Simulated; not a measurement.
# Fe2Ta, PBE: a self-consistent calculation at fixed positions

Program: an electronic-structure code (development build), plane waves with its own PAW datasets. The cell is a known structure type with other elements put in, at an estimated volume. It was generated, and needn't be a real material.

## Input

Lengths are in Å, energies in eV and positions fractional. Keys for the starting density, mixing and convergence are left out.

```yaml
crystal:
  lattice:
    - [0.0, 0.0, 3.64651465]
    - [2.78636066, 0.0, 0.0]
    - [1.39318033, 4.03954906, -1.82325733]
  atoms:
    - { symbol: Fe, position: [0.339, 0.661, 0.678] }
    - { symbol: Fe, position: [0.661, 0.339, 0.322] }
    - { symbol: Ta, position: [0.0, 0.0, 0.0] }
kpoints:
  mp_grid: { grid: [5, 7, 5], shift: [0.0, 0.5, 0.5] }
magnetization:
  spin_polarized: false
scf:
  occupations: { method: cold, width: 0.1937 }
  lower_state_search: "off"
hamiltonian:
  pseudopotentials: { kind: paw }
  xc: pbe
basis:
  ecutwfc: 420
```

## Result

- Free energy: -18892.5098 eV per cell, -6297.5033 eV per atom (its zero depends on the PAW datasets)
- Energy extrapolated to zero smearing: -18892.5059 eV per cell
- Valence electrons: 45
- k-points at the start of the run: 54
- Spin: not polarised

Electrons near each atom are the smooth valence density's integral over a sphere (radii in Å: Fe 1.40, Ta 1.40). The spheres may overlap, only waves up to 11 Å⁻¹ are summed, and the values aren't ionic charges.

| Atom | Electrons |
|---|---|
| Fe 1 | 15.95 |
| Fe 2 | 15.95 |
| Ta 3 | 11.47 |

Long-wave Fourier components of the smooth valence density, as the integral over the cell of the density times exp(-iG·r), in electrons:

| h k l | d, Å | Re | Im |
|---|---|---|---|
| 0 0 1 | 4.040 | -2.77 | 0.00 |
| 1 0 -1 | 3.324 | -5.52 | 0.00 |
| 1 0 0 | 3.324 | -5.52 | 0.00 |
| 0 1 0 | 2.634 | -5.71 | 0.00 |
| 0 1 1 | 2.634 | -5.71 | 0.00 |
| 1 -1 -1 | 2.214 | 22.5 | 0.00 |
| 1 1 0 | 2.214 | 22.5 | 0.00 |
| 1 0 1 | 2.166 | 21.9 | 0.00 |
| 1 0 -2 | 2.166 | 21.9 | 0.00 |
| 0 0 2 | 2.020 | -6.95 | 0.00 |
| 1 1 1 | 1.942 | -3.83 | 0.00 |
| 1 1 -1 | 1.942 | -3.83 | 0.00 |
| 1 -1 0 | 1.942 | -3.83 | 0.00 |
| 1 -1 -2 | 1.942 | -3.83 | 0.00 |

This state isn't known to be the ground state. Spin polarisation was switched off, and a magnetic state may lie much lower.
